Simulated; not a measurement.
# CdO, r2SCAN: a self-consistent calculation at fixed positions

Program: an electronic-structure code (development build), plane waves with its own PAW datasets. The cell matches entry 9008609 of the Crystallography Open Database, at 0.974 times its volume per atom.

## Input

Lengths are in Å, energies in eV and positions fractional. Keys for the starting density, mixing and convergence are left out.

```yaml
crystal:
  lattice:
    - [0.0, 2.32684104, 2.32684104]
    - [2.32684104, 0.0, 2.32684104]
    - [2.32684104, 2.32684104, 0.0]
  atoms:
    - { symbol: Cd, position: [0.0, 0.0, 0.0] }
    - { symbol: O, position: [0.5, 0.5, 0.5] }
kpoints:
  mp_grid: { grid: [7, 7, 7], shift: [0.0, 0.0, 0.0] }
magnetization:
  spin_polarized: false
scf:
  occupations: { method: fermi_dirac }
  lower_state_search: "off"
hamiltonian:
  pseudopotentials: { kind: paw }
  xc: r2scan
basis:
  ecutwfc: 500
```

## Result

- Free energy: -8836.6636 eV per cell, -4418.3318 eV per atom (its zero depends on the PAW datasets)
- Energy extrapolated to zero smearing: -8836.6622 eV per cell
- Valence electrons: 26
- k-points at the start of the run: 20
- Spin: not polarised

Electrons near each atom are the smooth valence density's integral over a sphere (radii in Å: Cd 1.40, O 0.95). The spheres may overlap, only waves up to 11 Å⁻¹ are summed, and the values aren't ionic charges.

| Atom | Electrons |
|---|---|
| Cd 1 | 18.74 |
| O 2 | 5.66 |

Long-wave Fourier components of the smooth valence density, as its integral over the cell times exp(-iG·r), in electrons:

| h k l | d, Å | Re | Im |
|---|---|---|---|
| 0 0 1 | 2.687 | 8.28 | 0.00 |
| 0 1 0 | 2.687 | 8.28 | 0.00 |
| 1 0 0 | 2.687 | 8.28 | 0.00 |
| 1 1 1 | 2.687 | 8.28 | 0.00 |
| 0 1 1 | 2.327 | 14.7 | 0.00 |
| 1 0 1 | 2.327 | 14.7 | 0.00 |
| 1 1 0 | 2.327 | 14.7 | 0.00 |
| 0 1 -1 | 1.645 | 9.17 | 0.00 |
| 1 0 -1 | 1.645 | 9.17 | 0.00 |
| 1 1 2 | 1.645 | 9.17 | 0.00 |
| 1 -1 0 | 1.645 | 9.17 | 0.00 |
| 1 2 1 | 1.645 | 9.17 | 0.00 |
| 2 1 1 | 1.645 | 9.17 | 0.00 |
| 1 1 -1 | 1.403 | 3.65 | 0.00 |

This state isn't known to be the ground state.
